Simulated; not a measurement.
# O6Co2Cu4Cl2, PBEsol: a self-consistent calculation at fixed positions

Program: an electronic-structure code (development build), plane waves with its own PAW datasets. The cell is a known structure type with other elements put in, at an estimated volume. It was generated, and needn't be a real material.

## Input

Lengths are in Å, energies in eV and positions fractional. Keys for the starting density, mixing and convergence are left out.

```yaml
crystal:
  lattice:
    - [3.4190546, 0.0, 0.0]
    - [0.0, 3.4190546, 0.0]
    - [0.0, 0.0, 12.53591272]
  atoms:
    - { symbol: O, position: [0.25, 0.25, 0.0745] }
    - { symbol: O, position: [0.75, 0.75, 0.9255] }
    - { symbol: Co, position: [0.25, 0.25, 0.2069] }
    - { symbol: Co, position: [0.75, 0.75, 0.7931] }
    - { symbol: Cu, position: [0.75, 0.75, 0.3442] }
    - { symbol: Cu, position: [0.25, 0.25, 0.6558] }
    - { symbol: Cu, position: [0.75, 0.75, 0.0981] }
    - { symbol: Cu, position: [0.25, 0.25, 0.9019] }
    - { symbol: Cl, position: [0.25, 0.25, 0.4247] }
    - { symbol: Cl, position: [0.75, 0.75, 0.5753] }
    - { symbol: O, position: [0.25, 0.75, 0.2296] }
    - { symbol: O, position: [0.75, 0.25, 0.2296] }
    - { symbol: O, position: [0.75, 0.25, 0.7704] }
    - { symbol: O, position: [0.25, 0.75, 0.7704] }
kpoints:
  mp_grid: { grid: [5, 5, 2], shift: [0.0, 0.0, 0.5] }
magnetization:
  spin_polarized: false
scf:
  occupations: { method: fermi_dirac }
  lower_state_search: "off"
hamiltonian:
  pseudopotentials: { kind: paw }
  xc: pbesol
basis:
  ecutwfc: 420
```

## Result

- Free energy: -42015.0691 eV per cell, -3001.0764 eV per atom (its zero depends on the PAW datasets)
- Energy extrapolated to zero smearing: -42014.8039 eV per cell
- Valence electrons: 160
- k-points at the start of the run: 6
- Spin: not polarised

Electrons near each atom are the smooth valence density's integral over a sphere (radii in Å: O 0.95, Co 1.39, Cu 1.40, Cl 1.28). The spheres may overlap, only waves up to 11 Å⁻¹ are summed, and the values aren't ionic charges.

| Atom | Electrons |
|---|---|
| O 1 | 5.64 |
| O 2 | 5.64 |
| Co 3 | 19.81 |
| Co 4 | 19.81 |
| Cu 5 | 18.33 |
| Cu 6 | 18.33 |
| Cu 7 | 18.19 |
| Cu 8 | 18.19 |
| Cl 9 | 6.21 |
| Cl 10 | 6.21 |
| O 11 | 5.80 |
| O 12 | 5.80 |
| O 13 | 5.80 |
| O 14 | 5.80 |

Long-wave Fourier components of the smooth valence density, as its integral over the cell times exp(-iG·r), in electrons:

| h k l | d, Å | Re | Im |
|---|---|---|---|
| 0 0 1 | 12.536 | 20.1 | 0.00 |
| 0 0 2 | 6.268 | -36.3 | 0.00 |
| 0 0 3 | 4.179 | -5.06 | 0.00 |
| 0 1 1 | 3.299 | 9.71 | 0.00 |
| 0 1 -1 | 3.299 | -9.71 | 0.00 |
| 1 0 1 | 3.299 | 9.71 | 0.00 |
| 1 0 -1 | 3.299 | -9.71 | 0.00 |
| 0 0 4 | 3.134 | -21.6 | 0.00 |
| 0 1 2 | 3.002 | -13.7 | 0.00 |
| 0 1 -2 | 3.002 | 13.7 | 0.00 |
| 1 0 2 | 3.002 | -13.7 | 0.00 |
| 1 0 -2 | 3.002 | 13.7 | 0.00 |
| 0 1 3 | 2.646 | 34.1 | 0.00 |
| 0 1 -3 | 2.646 | -34.1 | 0.00 |

This state isn't known to be the ground state.
